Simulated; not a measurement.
# Yb3Li3O3, PBE: a self-consistent calculation at fixed positions

Program: an electronic-structure code (development build), plane waves with its own PAW datasets. The cell is a known structure type with other elements put in, then strained and with its atoms displaced. It was generated, and needn't be a real material.

## Input

Lengths are in Å, energies in eV and positions fractional. Keys for the starting density, mixing and convergence are left out.

```yaml
crystal:
  lattice:
    - [2.040792, 3.575188, 0.014773]
    - [-2.151004, 3.638819, 0.031129]
    - [-0.03632, 0.058849, 9.307772]
  atoms:
    - { symbol: Yb, position: [0.966328, 0.009576, 0.33459], spin: 1.0 }
    - { symbol: Yb, position: [0.96508, 0.002615, 0.664844], spin: -1.0 }
    - { symbol: Yb, position: [0.009302, 0.006238, 0.989847], spin: 1.0 }
    - { symbol: Li, position: [0.310678, 0.331849, 0.199089] }
    - { symbol: Li, position: [0.322404, 0.37383, 0.791011] }
    - { symbol: Li, position: [0.642557, 0.692348, 0.498228] }
    - { symbol: O, position: [0.652876, 0.682694, 0.173518] }
    - { symbol: O, position: [0.639722, 0.666345, 0.8611] }
    - { symbol: O, position: [0.348492, 0.354063, 0.503042] }
kpoints:
  mp_grid: { grid: [5, 5, 2], shift: [0.0, 0.0, 0.0] }
magnetization:
  spin_polarized: true
scf:
  occupations: { method: fermi_dirac }
  lower_state_search: "off"
hamiltonian:
  pseudopotentials: { kind: paw }
  xc: pbe
basis:
  ecutwfc: 420
```

## Result

- Free energy: -43701.1481 eV per cell, -4855.6831 eV per atom (its zero depends on the PAW datasets)
- Energy extrapolated to zero smearing: -43701.0677 eV per cell
- Valence electrons: 99
- k-points at the start of the run: 26
- Spin: collinear
- Total spin moment of the cell: about 0.3 μB

Electrons near each atom are the smooth valence density's integral over a sphere (radii in Å: Yb 1.40, Li 1.40, O 0.95). The spheres may overlap, only waves up to 11 Å⁻¹ are summed, and the values aren't ionic charges. The spin moments are the program's own, from other spheres that don't overlap.

| Atom | Electrons | Spin moment, μB |
|---|---|---|
| Yb 1 | 22.15 | 0.00 |
| Yb 2 | 22.19 | 0.00 |
| Yb 3 | 22.04 | 0.00 |
| Li 4 | 2.78 | 0.02 |
| Li 5 | 2.82 | 0.01 |
| Li 6 | 2.83 | 0.00 |
| O 7 | 5.44 | 0.01 |
| O 8 | 5.46 | 0.01 |
| O 9 | 5.46 | 0.00 |

Long-wave Fourier components of the smooth valence density, as its integral over the cell times exp(-iG·r), in electrons:

| h k l | d, Å | Re | Im |
|---|---|---|---|
| 0 0 1 | 9.307 | -0.97 | 0.85 |
| 0 0 2 | 4.654 | 0.38 | 2.94 |
| 0 1 0 | 3.672 | 44.1 | 1.54 |
| 1 1 0 | 3.606 | 45.1 | 2.12 |
| 1 0 0 | 3.576 | 41.6 | 8.48 |
| 0 1 1 | 3.431 | 0.00 | 6.39 |
| 0 1 -1 | 3.401 | 0.22 | 5.27 |
| 1 1 1 | 3.376 | -1.82 | -9.29 |
| 1 1 -1 | 3.348 | 0.78 | -14.0 |
| 1 0 -1 | 3.338 | -0.37 | -0.21 |
| 1 0 1 | 3.338 | 0.98 | 1.71 |
| 0 0 3 | 3.102 | 32.0 | 6.20 |
| 0 1 2 | 2.901 | 0.08 | -1.14 |
| 1 1 2 | 2.868 | 3.39 | 1.55 |

This state isn't known to be the ground state.
